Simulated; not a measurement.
# O2Ho2S, RPBE: a self-consistent calculation at fixed positions

Program: an electronic-structure code (development build), plane waves with its own PAW datasets. The cell is a known structure type with other elements put in, at an estimated volume. It was generated, and needn't be a real material.

## Input

Lengths are in Å, energies in eV and positions fractional. Keys for the starting density, mixing and convergence are left out.

```yaml
crystal:
  lattice:
    - [3.783199, 0.0, 0.0]
    - [-1.891599, 3.276347, 0.0]
    - [0.0, 0.0, 6.723699]
  atoms:
    - { symbol: O, position: [0.3333, 0.6667, 0.62] }
    - { symbol: O, position: [0.6667, 0.3333, 0.38] }
    - { symbol: Ho, position: [0.3333, 0.6667, 0.29] }
    - { symbol: Ho, position: [0.6667, 0.3333, 0.71] }
    - { symbol: S, position: [0.0, 0.0, 0.0] }
kpoints:
  mp_grid: { grid: [6, 6, 3], shift: [0.0, 0.0, 0.0] }
magnetization:
  spin_polarized: false
scf:
  occupations: { method: fermi_dirac, width: 0.0148 }
  lower_state_search: "off"
hamiltonian:
  pseudopotentials: { kind: paw }
  xc: rpbe
basis:
  ecutwfc: 420
```

## Result

- Free energy: -24708.6716 eV per cell, -4941.7343 eV per atom (its zero depends on the PAW datasets)
- Energy extrapolated to zero smearing: -24708.6560 eV per cell
- Valence electrons: 60
- k-points at the start of the run: 34
- Spin: not polarised

Electrons near each atom are the smooth valence density's integral over a sphere (radii in Å: O 0.95, Ho 1.40, S 1.32). The spheres may overlap, only waves up to 11 Å⁻¹ are summed, and the values aren't ionic charges.

| Atom | Electrons |
|---|---|
| O 1 | 5.71 |
| O 2 | 5.71 |
| Ho 3 | 19.06 |
| Ho 4 | 19.06 |
| S 5 | 5.35 |

Long-wave Fourier components of the smooth valence density, as its integral over the cell times exp(-iG·r), in electrons:

| h k l | d, Å | Re | Im |
|---|---|---|---|
| 0 0 1 | 6.724 | -12.5 | 0.00 |
| 0 0 2 | 3.362 | -21.7 | 0.00 |
| 0 1 0 | 3.276 | -16.1 | 0.00 |
| 1 0 0 | 3.276 | -16.1 | 0.00 |
| 1 -1 0 | 3.276 | -16.1 | 0.00 |
| 0 1 1 | 2.945 | 26.4 | 0.00 |
| 0 1 -1 | 2.945 | -7.90 | 0.00 |
| 1 0 1 | 2.945 | -7.90 | 0.00 |
| 1 0 -1 | 2.945 | 26.4 | 0.00 |
| 1 -1 1 | 2.945 | 26.4 | 0.00 |
| 1 -1 -1 | 2.945 | -7.88 | 0.00 |
| 0 1 2 | 2.346 | 8.07 | 0.00 |
| 0 1 -2 | 2.346 | 13.9 | 0.00 |
| 1 0 2 | 2.346 | 13.9 | 0.00 |

This state isn't known to be the ground state.
